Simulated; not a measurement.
# SbC3O3, a composed functional: a self-consistent calculation at fixed positions

Program: an electronic-structure code (development build), plane waves with its own PAW datasets. The system is an isolated atom, molecule or cluster in a periodic box.

## Input

Lengths are in Å, energies in eV and positions fractional. Keys for the starting density, mixing and convergence are left out.

```yaml
crystal:
  lattice:
    - [13.257103, 0.0, 0.0]
    - [0.0, 13.257103, 0.0]
    - [0.0, 0.0, 13.257103]
  atoms:
    - { symbol: Sb, position: [0.5, 0.5, 0.5] }
    - { symbol: C, position: [0.637321714, 0.5, 0.556414069] }
    - { symbol: O, position: [0.717560546, 0.5, 0.58937753] }
    - { symbol: C, position: [0.431339143, 0.618924092, 0.556414069] }
    - { symbol: O, position: [0.391219727, 0.68841296, 0.58937753] }
    - { symbol: C, position: [0.431339143, 0.381075908, 0.556414069] }
    - { symbol: O, position: [0.391219727, 0.31158704, 0.58937753] }
kpoints:
  mp_grid: { grid: [1, 1, 1], shift: [0.0, 0.0, 0.0] }
magnetization:
  spin_polarized: true
scf:
  occupations: { method: gaussian, width: 0.0182 }
hamiltonian:
  pseudopotentials: { kind: paw }
  xc:
    exchange: { pbe: { weight: 1.0, kappa: 0.885, mu: 0.1145 } }
    correlation: { pbe: { weight: 1.0, beta: 0.0479 } }
basis:
  ecutwfc: 420
```

## Result

- Free energy: -8805.6471 eV per cell, -1257.9496 eV per atom (its zero depends on the PAW datasets)
- Energy extrapolated to zero smearing: -8805.6471 eV per cell
- Valence electrons: 45
- k-points at the start of the run: 1
- Spin: collinear
- Total spin moment of the cell: about -3.0 μB

Electrons near each atom are the smooth valence density's integral over a sphere (radii in Å: Sb 1.40, C 1.06, O 0.95). The spheres may overlap, only waves up to 11 Å⁻¹ are summed, and the values aren't ionic charges. The spin moments are the program's own, from other spheres that don't overlap.

| Atom | Electrons | Spin moment, μB |
|---|---|---|
| Sb 1 | 13.75 | -0.10 |
| C 2 | 4.96 | -0.12 |
| O 3 | 5.96 | -0.12 |
| C 4 | 4.96 | -0.12 |
| O 5 | 5.96 | -0.12 |
| C 6 | 4.96 | -0.12 |
| O 7 | 5.96 | -0.12 |

Long-wave Fourier components of the smooth valence density, as its integral over the cell times exp(-iG·r), in electrons:

| h k l | d, Å | Re | Im |
|---|---|---|---|
| 0 0 1 | 13.257 | -40.3 | 13.5 |
| 0 1 0 | 13.257 | -34.3 | 0.00 |
| 1 0 0 | 13.257 | -34.3 | -2.00 |
| 0 1 1 | 9.374 | 31.2 | -8.61 |
| 0 1 -1 | 9.374 | 31.2 | 8.61 |
| 1 0 1 | 9.374 | 32.2 | -6.93 |
| 1 0 -1 | 9.374 | 30.2 | 10.3 |
| 1 1 0 | 9.374 | 25.8 | -3.51 |
| 1 -1 0 | 9.374 | 25.8 | -3.51 |
| 1 1 1 | 7.654 | -22.2 | 7.77 |
| 1 1 -1 | 7.654 | -25.7 | -1.87 |
| 1 -1 1 | 7.654 | -22.2 | 7.77 |
| 1 -1 -1 | 7.654 | -25.7 | -1.87 |
| 0 0 2 | 6.629 | 28.3 | -22.1 |

This state isn't known to be the ground state.
